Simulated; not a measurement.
# Cu4Zr7, r2SCAN: a self-consistent calculation at fixed positions

Program: an electronic-structure code (development build), plane waves with its own PAW datasets. The cell is a crystal's, with a point defect. It was generated, and needn't be a real material.

## Input

Lengths are in Å, energies in eV and positions fractional. Keys for the starting density, mixing and convergence are left out.

```yaml
crystal:
  lattice:
    - [-0.003445, 6.325658, 0.002191]
    - [6.342649, -0.003445, 0.007591]
    - [1.578211, 1.578651, -5.487142]
  atoms:
    - { symbol: Cu, position: [0.001372, 0.001311, 0.006587] }
    - { symbol: Cu, position: [0.00631, 0.497428, 0.999587] }
    - { symbol: Cu, position: [0.499795, 0.997321, 0.996976] }
    - { symbol: Cu, position: [0.502777, 0.492073, 0.011533] }
    - { symbol: Zr, position: [0.169921, 0.1808, 0.31585] }
    - { symbol: Zr, position: [0.164216, 0.670188, 0.325911] }
    - { symbol: Zr, position: [0.671129, 0.175443, 0.318161] }
    - { symbol: Zr, position: [0.668303, 0.661007, 0.325721] }
    - { symbol: Zr, position: [0.334246, 0.831468, 0.680704] }
    - { symbol: Zr, position: [0.835017, 0.326259, 0.677482] }
    - { symbol: Zr, position: [0.829351, 0.822062, 0.685932] }
kpoints:
  mp_grid: { grid: [3, 3, 4], shift: [0.5, 0.0, 0.0] }
magnetization:
  spin_polarized: false
scf:
  occupations: { method: fermi_dirac, width: 0.0982 }
  lower_state_search: "off"
hamiltonian:
  pseudopotentials: { kind: paw }
  xc: r2scan
basis:
  ecutwfc: 500
```

## Result

- Free energy: -55888.3908 eV per cell, -5080.7628 eV per atom (its zero depends on the PAW datasets)
- Energy extrapolated to zero smearing: -55888.2350 eV per cell
- Valence electrons: 160
- k-points at the start of the run: 19
- Spin: not polarised

Electrons near each atom are the smooth valence density's integral over a sphere (radii in Å: Cu 1.40, Zr 1.40). The spheres may overlap, only waves up to 11 Å⁻¹ are summed, and the values aren't ionic charges.

| Atom | Electrons |
|---|---|
| Cu 1 | 18.53 |
| Cu 2 | 18.55 |
| Cu 3 | 18.52 |
| Cu 4 | 18.58 |
| Zr 5 | 10.09 |
| Zr 6 | 10.10 |
| Zr 7 | 10.09 |
| Zr 8 | 10.09 |
| Zr 9 | 10.08 |
| Zr 10 | 10.11 |
| Zr 11 | 10.12 |

Long-wave Fourier components of the smooth valence density, as its integral over the cell times exp(-iG·r), in electrons:

| h k l | d, Å | Re | Im |
|---|---|---|---|
| 0 1 0 | 6.097 | 3.27 | 6.97 |
| 1 0 0 | 6.080 | 5.05 | 8.24 |
| 0 0 1 | 5.490 | 41.1 | -9.89 |
| 0 1 1 | 4.788 | -8.78 | 1.09 |
| 1 0 1 | 4.784 | -8.69 | -0.07 |
| 1 -1 0 | 4.481 | -8.46 | -0.07 |
| 1 1 0 | 4.148 | 3.62 | -6.83 |
| 1 1 1 | 4.142 | 4.40 | 4.53 |
| 0 1 -1 | 3.615 | 6.17 | -8.22 |
| 1 0 -1 | 3.609 | 4.04 | -6.36 |
| 1 -1 1 | 3.474 | 2.79 | -7.95 |
| 1 -1 -1 | 3.470 | 3.75 | 8.18 |
| 0 2 0 | 3.049 | 35.2 | -2.74 |
| 0 2 1 | 3.045 | 37.5 | 5.79 |

This state isn't known to be the ground state.
